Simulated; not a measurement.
# F9Co3Cs3, LDA: a self-consistent calculation at fixed positions

Program: an electronic-structure code (development build), plane waves with its own PAW datasets. The cell is strained, with displaced atoms. It was generated, and needn't be a real material.

## Input

Lengths are in Å, energies in eV and positions fractional. Keys for the starting density, mixing and convergence are left out.

```yaml
crystal:
  lattice:
    - [3.24922, 5.450829, -0.050043]
    - [-2.993006, 5.302903, -0.067308]
    - [-3.057404, 1.635883, 7.663673]
  atoms:
    - { symbol: F, position: [0.707376, 0.031952, 0.662071] }
    - { symbol: F, position: [0.300226, 0.071241, 0.683901] }
    - { symbol: F, position: [0.704292, 0.579172, 0.682453] }
    - { symbol: F, position: [0.731798, 0.930769, 0.334447] }
    - { symbol: F, position: [0.31387, 0.953812, 0.33431] }
    - { symbol: F, position: [0.275513, 0.459891, 0.292051] }
    - { symbol: Co, position: [0.49791, 0.013428, 0.489927] }
    - { symbol: Cs, position: [0.007757, 0.009113, 0.999886] }
    - { symbol: F, position: [0.507617, 0.499547, 0.990342] }
    - { symbol: F, position: [0.022422, 0.421169, 0.044923] }
    - { symbol: F, position: [0.545157, 0.982474, 0.022472] }
    - { symbol: Co, position: [0.372271, 0.241362, 0.123711] }
    - { symbol: Co, position: [0.656785, 0.748395, 0.878858] }
    - { symbol: Cs, position: [0.164759, 0.568246, 0.657232] }
    - { symbol: Cs, position: [0.749894, 0.450967, 0.319511] }
kpoints:
  mp_grid: { grid: [4, 4, 3], shift: [0.5, 0.5, 0.0] }
magnetization:
  spin_polarized: false
scf:
  occupations: { method: fermi_dirac }
  lower_state_search: "off"
hamiltonian:
  pseudopotentials: { kind: paw }
  xc: lda
total_charge: -1
basis:
  ecutwfc: 420
```

## Result

- Free energy: -38842.2956 eV per cell, -2589.4864 eV per atom (its zero depends on the PAW datasets)
- Energy extrapolated to zero smearing: -38841.9622 eV per cell
- Valence electrons: 142
- k-points at the start of the run: 24
- Spin: not polarised

Electrons near each atom are the smooth valence density's integral over a sphere (radii in Å: F 0.96, Co 1.39, Cs 1.40). The spheres may overlap, only waves up to 11 Å⁻¹ are summed, and the values aren't ionic charges.

| Atom | Electrons |
|---|---|
| F 1 | 6.66 |
| F 2 | 6.66 |
| F 3 | 6.64 |
| F 4 | 6.66 |
| F 5 | 6.66 |
| F 6 | 6.64 |
| Co 7 | 16.62 |
| Cs 8 | 6.72 |
| F 9 | 6.65 |
| F 10 | 6.69 |
| F 11 | 6.69 |
| Co 12 | 16.69 |
| Co 13 | 16.31 |
| Cs 14 | 6.72 |
| Cs 15 | 6.71 |

Long-wave Fourier components of the smooth valence density, as its integral over the cell times exp(-iG·r), in electrons:

| h k l | d, Å | Re | Im |
|---|---|---|---|
| 0 0 1 | 7.690 | 9.48 | -4.25 |
| 1 0 0 | 5.351 | -41.2 | 3.72 |
| 1 1 0 | 5.257 | -48.8 | 1.65 |
| 0 1 1 | 5.134 | -38.8 | -2.64 |
| 1 0 -1 | 4.982 | 21.5 | -1.67 |
| 0 1 0 | 4.835 | 16.9 | -1.30 |
| 1 1 1 | 4.829 | 14.8 | -3.37 |
| 1 1 -1 | 3.974 | -11.7 | -2.65 |
| 1 0 1 | 3.973 | -15.4 | 2.81 |
| 0 1 2 | 3.866 | -15.5 | 0.32 |
| 0 0 2 | 3.845 | 9.35 | -3.92 |
| 1 0 -2 | 3.547 | 7.62 | 5.31 |
| 0 1 -1 | 3.504 | 1.28 | -2.93 |
| 1 1 2 | 3.463 | 8.19 | 4.19 |

This state isn't known to be the ground state.
